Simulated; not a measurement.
# TeCu2Na2O6, a composed functional +U: a self-consistent calculation at fixed positions

Program: an electronic-structure code (development build), plane waves with its own PAW datasets. The cell is strained, with displaced atoms. It was generated, and needn't be a real material.

## Input

Lengths are in Å, energies in eV and positions fractional. Keys for the starting density, mixing and convergence are left out.

```yaml
crystal:
  lattice:
    - [2.6987, 4.314769, 0.014935]
    - [2.937647, -4.471932, -0.017477]
    - [2.363842, -0.086154, -5.452106]
  atoms:
    - { symbol: Te, position: [0.999343, 0.012958, 0.978838] }
    - { symbol: Cu, position: [0.686595, 0.338832, 0.994524] }
    - { symbol: Cu, position: [0.368494, 0.692209, 0.999073] }
    - { symbol: Na, position: [0.178431, 0.824049, 0.505056] }
    - { symbol: Na, position: [0.817506, 0.15683, 0.509513] }
    - { symbol: O, position: [0.361845, 0.050591, 0.798115] }
    - { symbol: O, position: [0.954524, 0.660173, 0.209812] }
    - { symbol: O, position: [0.647413, 0.98064, 0.20892] }
    - { symbol: O, position: [0.996857, 0.359918, 0.799302] }
    - { symbol: O, position: [0.776052, 0.776733, 0.838231] }
    - { symbol: O, position: [0.21664, 0.224608, 0.153353] }
kpoints:
  mp_grid: { grid: [4, 4, 4], shift: [0.0, 0.5, 0.5] }
magnetization:
  spin_polarized: false
scf:
  occupations: { method: fermi_dirac }
  lower_state_search: "off"
hamiltonian:
  pseudopotentials: { kind: paw }
  xc: { exchange: r2scan, correlation: pbesol }
  hubbard:
    projectors: all-electron-ortho-atomic
    sites: [{ species: Cu, l: d, u: 6.77, j: 0.8 }]
basis:
  ecutwfc: 500
```

## Result

- Free energy: -26670.8686 eV per cell, -2424.6244 eV per atom (its zero depends on the PAW datasets)
- Energy extrapolated to zero smearing: -26670.7987 eV per cell
- Valence electrons: 108
- k-points at the start of the run: 32
- Spin: not polarised

Electrons near each atom are the smooth valence density's integral over a sphere (radii in Å: Te 1.40, Cu 1.40, Na 1.40, O 0.95). The spheres may overlap, only waves up to 11 Å⁻¹ are summed, and the values aren't ionic charges.

| Atom | Electrons |
|---|---|
| Te 1 | 15.77 |
| Cu 2 | 19.34 |
| Cu 3 | 18.77 |
| Na 4 | 8.39 |
| Na 5 | 8.39 |
| O 6 | 5.82 |
| O 7 | 5.71 |
| O 8 | 5.75 |
| O 9 | 5.88 |
| O 10 | 5.91 |
| O 11 | 5.79 |

Eigenvalues of the Hubbard occupation matrices (for one spin):

- Cu 2 3d: 0.75 0.99 0.99 1.00 1.00
- Cu 3 3d: 0.83 0.99 1.00 1.00 1.00

Long-wave Fourier components of the smooth valence density, as its integral over the cell times exp(-iG·r), in electrons:

| h k l | d, Å | Re | Im |
|---|---|---|---|
| 0 0 1 | 5.451 | 43.7 | 3.03 |
| 0 1 0 | 4.548 | 10.7 | 0.34 |
| 1 -1 0 | 4.388 | -12.9 | 1.53 |
| 1 0 0 | 4.362 | 6.27 | 4.97 |
| 0 1 1 | 4.325 | -6.10 | 0.27 |
| 1 0 1 | 4.142 | -10.2 | 4.18 |
| 1 -1 -1 | 3.431 | 4.55 | 1.97 |
| 1 -1 1 | 3.406 | 5.66 | 1.21 |
| 0 1 -1 | 3.007 | -10.8 | -1.09 |
| 1 0 -1 | 2.960 | -10.2 | 1.67 |
| 0 1 2 | 2.818 | -3.71 | 1.65 |
| 1 1 1 | 2.805 | 23.3 | -7.38 |
| 1 0 2 | 2.760 | -8.54 | 2.03 |
| 0 0 2 | 2.725 | 30.9 | 2.72 |

This state isn't known to be the ground state.
